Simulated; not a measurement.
# GeN2C2S2, Hartree-Fock: a self-consistent calculation at fixed positions

Program: an electronic-structure code (development build), plane waves with its own PAW datasets. The cell is a known structure type with other elements put in, then strained and with its atoms displaced. It was generated, and needn't be a real material.

## Input

Lengths are in Å, energies in eV and positions fractional. Keys for the starting density, mixing and convergence are left out.

```yaml
crystal:
  lattice:
    - [-0.086333, 3.748405, -0.07078]
    - [5.526258, -1.997717, 0.094163]
    - [1.730489, 0.071938, -5.931654]
  atoms:
    - { symbol: Ge, position: [0.997027, 0.996238, 0.004007] }
    - { symbol: "N", position: [0.867997, 0.73053, 0.832008] }
    - { symbol: "N", position: [0.13633, 0.275673, 0.163984] }
    - { symbol: C, position: [0.766264, 0.522995, 0.784231] }
    - { symbol: C, position: [0.240459, 0.475197, 0.219042] }
    - { symbol: S, position: [0.623996, 0.241352, 0.740596] }
    - { symbol: S, position: [0.371047, 0.758589, 0.263594] }
kpoints:
  mp_grid: { grid: [3, 2, 2], shift: [0, 0, 0] }
magnetization:
  spin_polarized: false
scf:
  occupations: { method: fermi_dirac }
hamiltonian:
  pseudopotentials: { kind: paw }
  xc: hf
basis:
  ecutwfc: 420
```

## Result

The hybrid ran on the mesh above. Its free energy and density were then corrected to a 5×4×3 mesh, by adding the change that a PBE run showed between the two meshes.

- Free energy: -7272.7023 eV per cell, -1038.9575 eV per atom (its zero depends on the PAW datasets)
- Valence electrons: 44
- k-points at the start of the run: 8
- Spin: not polarised

Electrons near each atom are the smooth valence density's integral over a sphere (radii in Å: Ge 1.40, N 1.02, C 1.06, S 1.32). The spheres may overlap, only waves up to 11 Å⁻¹ are summed, and the values aren't ionic charges.

| Atom | Electrons |
|---|---|
| Ge 1 | 12.93 |
| N 2 | 5.27 |
| N 3 | 5.31 |
| C 4 | 4.47 |
| C 5 | 4.53 |
| S 6 | 5.77 |
| S 7 | 5.75 |

Long-wave Fourier components of the smooth valence density, as its integral over the cell times exp(-iG·r), in electrons:

| h k l | d, Å | Re | Im |
|---|---|---|---|
| 0 0 1 | 5.947 | 17.5 | -0.24 |
| 0 1 0 | 5.274 | 4.88 | 0.28 |
| 0 1 1 | 4.615 | 9.78 | -0.06 |
| 1 -1 0 | 3.590 | 10.8 | -0.10 |
| 0 1 -1 | 3.503 | 9.51 | 0.21 |
| 1 0 0 | 3.469 | 11.3 | 0.04 |
| 1 0 1 | 3.172 | -0.39 | 0.05 |
| 1 -1 -1 | 3.153 | -0.26 | 0.18 |
| 1 -1 1 | 2.999 | 24.1 | -0.31 |
| 0 0 2 | 2.973 | -2.50 | -0.37 |
| 0 1 2 | 2.955 | 6.82 | -0.30 |
| 1 0 -1 | 2.848 | 23.1 | 0.29 |
| 0 2 1 | 2.696 | 10.3 | 0.22 |
| 0 2 0 | 2.637 | 2.08 | 0.70 |

This state isn't known to be the ground state.
